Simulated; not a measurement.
# Tl2K2O2, PBE: a self-consistent calculation at fixed positions

Program: an electronic-structure code (development build), plane waves with its own PAW datasets. The cell is strained, with displaced atoms. It was generated, and needn't be a real material.

## Input

Lengths are in Å, energies in eV and positions fractional. Keys for the starting density, mixing and convergence are left out.

```yaml
crystal:
  lattice:
    - [-0.009595, 3.571115, 0.042104]
    - [6.364275, -1.802609, -0.141471]
    - [1.877154, -0.074813, -5.844859]
  atoms:
    - { symbol: Tl, position: [0.388275, 0.73414, 0.844913] }
    - { symbol: Tl, position: [0.596747, 0.280393, 0.166678] }
    - { symbol: K, position: [0.133008, 0.239218, 0.678807] }
    - { symbol: K, position: [0.880891, 0.773396, 0.294478] }
    - { symbol: O, position: [0.746404, 0.483524, 0.774272] }
    - { symbol: O, position: [0.261081, 0.509785, 0.208827] }
kpoints:
  mp_grid: { grid: [5, 3, 3], shift: [0.0, 0.5, 0.5] }
magnetization:
  spin_polarized: false
scf:
  occupations: { method: fermi_dirac }
  lower_state_search: "off"
hamiltonian:
  pseudopotentials: { kind: paw }
  xc: pbe
basis:
  ecutwfc: 420
```

## Result

- Free energy: -27099.0372 eV per cell, -4516.5062 eV per atom (its zero depends on the PAW datasets)
- Energy extrapolated to zero smearing: -27099.0371 eV per cell
- Valence electrons: 56
- k-points at the start of the run: 23
- Spin: not polarised

Electrons near each atom are the smooth valence density's integral over a sphere (radii in Å: Tl 1.40, K 1.40, O 0.95). The spheres may overlap, only waves up to 11 Å⁻¹ are summed, and the values aren't ionic charges.

| Atom | Electrons |
|---|---|
| Tl 1 | 11.32 |
| Tl 2 | 11.34 |
| K 3 | 7.91 |
| K 4 | 7.89 |
| O 5 | 5.54 |
| O 6 | 5.61 |

Long-wave Fourier components of the smooth valence density, as the integral over the cell of the density times exp(-iG·r), in electrons:

| h k l | d, Å | Re | Im |
|---|---|---|---|
| 0 1 0 | 6.018 | -12.9 | -0.20 |
| 0 0 1 | 5.807 | 8.37 | -0.69 |
| 0 1 1 | 5.081 | -7.33 | 1.95 |
| 0 1 -1 | 3.632 | -1.37 | 1.41 |
| 1 0 0 | 3.425 | -5.16 | -0.91 |
| 1 -1 0 | 3.421 | 0.65 | -0.73 |
| 0 2 1 | 3.115 | 1.88 | 0.60 |
| 1 -1 -1 | 3.107 | 0.81 | 1.50 |
| 1 0 1 | 3.044 | -3.50 | -0.06 |
| 0 1 2 | 3.026 | -10.5 | 1.51 |
| 0 2 0 | 3.009 | -14.1 | 2.35 |
| 0 0 2 | 2.904 | -21.4 | -1.67 |
| 1 0 -1 | 2.865 | -12.5 | -0.54 |
| 1 -1 1 | 2.810 | -12.6 | -1.27 |

This state isn't known to be the ground state.
